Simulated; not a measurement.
# Se4Ga2Zn, PBE0: a self-consistent calculation at fixed positions

Program: an electronic-structure code (development build), plane waves with its own PAW datasets. The cell is a known structure type with other elements put in, at an estimated volume. It was generated, and needn't be a real material.

## Input

Lengths are in Å, energies in eV and positions fractional. Keys for the starting density, mixing and convergence are left out.

```yaml
crystal:
  lattice:
    - [0.0, 5.467911, 0.0]
    - [5.467911, 0.0, 0.0]
    - [2.733955, 2.733955, -5.466953]
  atoms:
    - { symbol: Se, position: [0.35, 0.39, 0.74] }
    - { symbol: Se, position: [0.61, 0.09, 0.26] }
    - { symbol: Se, position: [0.91, 0.87, 0.74] }
    - { symbol: Se, position: [0.13, 0.65, 0.26] }
    - { symbol: Ga, position: [0.75, 0.25, 0.5] }
    - { symbol: Zn, position: [0.0, 0.0, 0.0] }
    - { symbol: Ga, position: [0.5, 0.5, 0.0] }
kpoints:
  mp_grid: { grid: [2, 2, 2], shift: [0, 0, 0] }
magnetization:
  spin_polarized: false
scf:
  occupations: { method: gaussian, width: 0.1061 }
hamiltonian:
  pseudopotentials: { kind: paw }
  xc: pbe0
basis:
  ecutwfc: 420
```

## Result

The hybrid ran on the mesh above. Its free energy and density were then corrected to a 4×4×4 mesh, by adding the change that a PBE run showed between the two meshes.

- Free energy: -32772.7818 eV per cell, -4681.8260 eV per atom (its zero depends on the PAW datasets)
- Valence electrons: 102
- k-points at the start of the run: 4
- Spin: not polarised

Electrons near each atom are the smooth valence density's integral over a sphere (radii in Å: Se 1.40, Ga 1.40, Zn 1.40). The spheres may overlap, only waves up to 11 Å⁻¹ are summed, and the values aren't ionic charges.

| Atom | Electrons |
|---|---|
| Se 1 | 15.14 |
| Se 2 | 15.14 |
| Se 3 | 15.14 |
| Se 4 | 15.14 |
| Ga 5 | 12.05 |
| Zn 6 | 11.69 |
| Ga 7 | 12.07 |

Long-wave Fourier components of the smooth valence density, as its integral over the cell times exp(-iG·r), in electrons:

| h k l | d, Å | Re | Im |
|---|---|---|---|
| 0 0 1 | 5.467 | 6.98 | 0.00 |
| 0 1 1 | 4.891 | 1.60 | 5.94 |
| 1 0 1 | 4.891 | 1.60 | -5.94 |
| 0 1 0 | 4.891 | 1.60 | -5.94 |
| 1 0 0 | 4.891 | 1.60 | 5.94 |
| 1 1 1 | 3.866 | 8.77 | 0.00 |
| 1 -1 0 | 3.866 | 8.77 | 0.00 |
| 1 -1 1 | 3.157 | 27.3 | 44.1 |
| 1 -1 -1 | 3.157 | 27.3 | -44.1 |
| 1 1 0 | 3.157 | 27.3 | 44.1 |
| 1 1 2 | 3.157 | 27.3 | -44.1 |
| 0 1 2 | 3.033 | -2.64 | -12.4 |
| 0 1 -1 | 3.033 | -2.64 | 12.4 |
| 1 0 2 | 3.033 | -2.64 | 12.4 |

This state isn't known to be the ground state.
